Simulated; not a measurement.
# MnCl, PBE with spin-orbit coupling: a self-consistent calculation at fixed positions

Program: an electronic-structure code (development build), plane waves with its own PAW datasets. The cell is a known structure type with other elements put in, then strained and with its atoms displaced. It was generated, and needn't be a real material.

## Input

Lengths are in Å, energies in eV and positions fractional. Keys for the starting density, mixing and convergence are left out.

```yaml
crystal:
  lattice:
    - [-0.004343, 2.647376, 2.641239]
    - [2.651382, -0.002557, 2.639453]
    - [2.652937, 2.647146, -0.004113]
  atoms:
    - { symbol: Mn, position: [0.498579, 0.506459, 0.49445], spin: 4.5, spin_axis: [-0.48446, -0.78859, -0.37872] }
    - { symbol: Cl, position: [0.014795, 0.987661, 0.002269] }
kpoints:
  mp_grid: { grid: [6, 6, 6], shift: [0.5, 0.5, 0.5] }
magnetization:
  noncollinear: true
  spin_orbit: true
scf:
  occupations: { method: fermi_dirac, width: 0.0289 }
hamiltonian:
  pseudopotentials: { kind: paw_fr }
  xc: pbe
basis:
  ecutwfc: 420
```

## Result

- Free energy: -4978.3585 eV per cell, -2489.1792 eV per atom (its zero depends on the PAW datasets)
- Energy extrapolated to zero smearing: -4978.3560 eV per cell
- Valence electrons: 22
- k-points at the start of the run: 216
- Spin: spinor wavefunctions
- Total spin moment of the cell: about (-2.0, -3.3, -1.6) μB

Electrons near each atom are the smooth valence density's integral over a sphere (radii in Å: Mn 1.40, Cl 1.28). The spheres may overlap, only waves up to 11 Å⁻¹ are summed, and the values aren't ionic charges. The spin moments are the program's own, under a smooth weight round each atom that overlaps its neighbours', so an atom can show some of a neighbour's spin and they needn't add up to the total.

| Atom | Electrons | Spin moment (x, y, z), μB |
|---|---|---|
| Mn 1 | 13.96 | -1.76, -2.87, -1.38 |
| Cl 2 | 6.28 | -0.07, -0.11, -0.05 |

Long-wave Fourier components of the smooth valence density, as its integral over the cell times exp(-iG·r), in electrons:

| h k l | d, Å | Re | Im |
|---|---|---|---|
| 1 0 0 | 3.061 | -6.97 | -0.43 |
| 0 0 1 | 3.060 | -6.95 | -0.42 |
| 0 1 0 | 3.058 | -6.96 | 0.71 |
| 1 1 1 | 3.054 | -6.96 | -0.14 |
| 0 1 1 | 2.654 | 12.5 | 0.12 |
| 1 0 1 | 2.648 | 12.4 | 0.13 |
| 1 1 0 | 2.642 | 12.4 | -0.35 |
| 1 -1 0 | 1.876 | 8.23 | 0.17 |
| 1 0 -1 | 1.875 | 8.24 | -0.27 |
| 1 1 2 | 1.874 | 8.24 | 0.23 |
| 0 1 -1 | 1.871 | 8.20 | -0.44 |
| 1 2 1 | 1.871 | 8.22 | -0.21 |
| 2 1 1 | 1.870 | 8.21 | -0.05 |
| 1 -1 -1 | 1.601 | -5.46 | -0.15 |

This state isn't known to be the ground state.
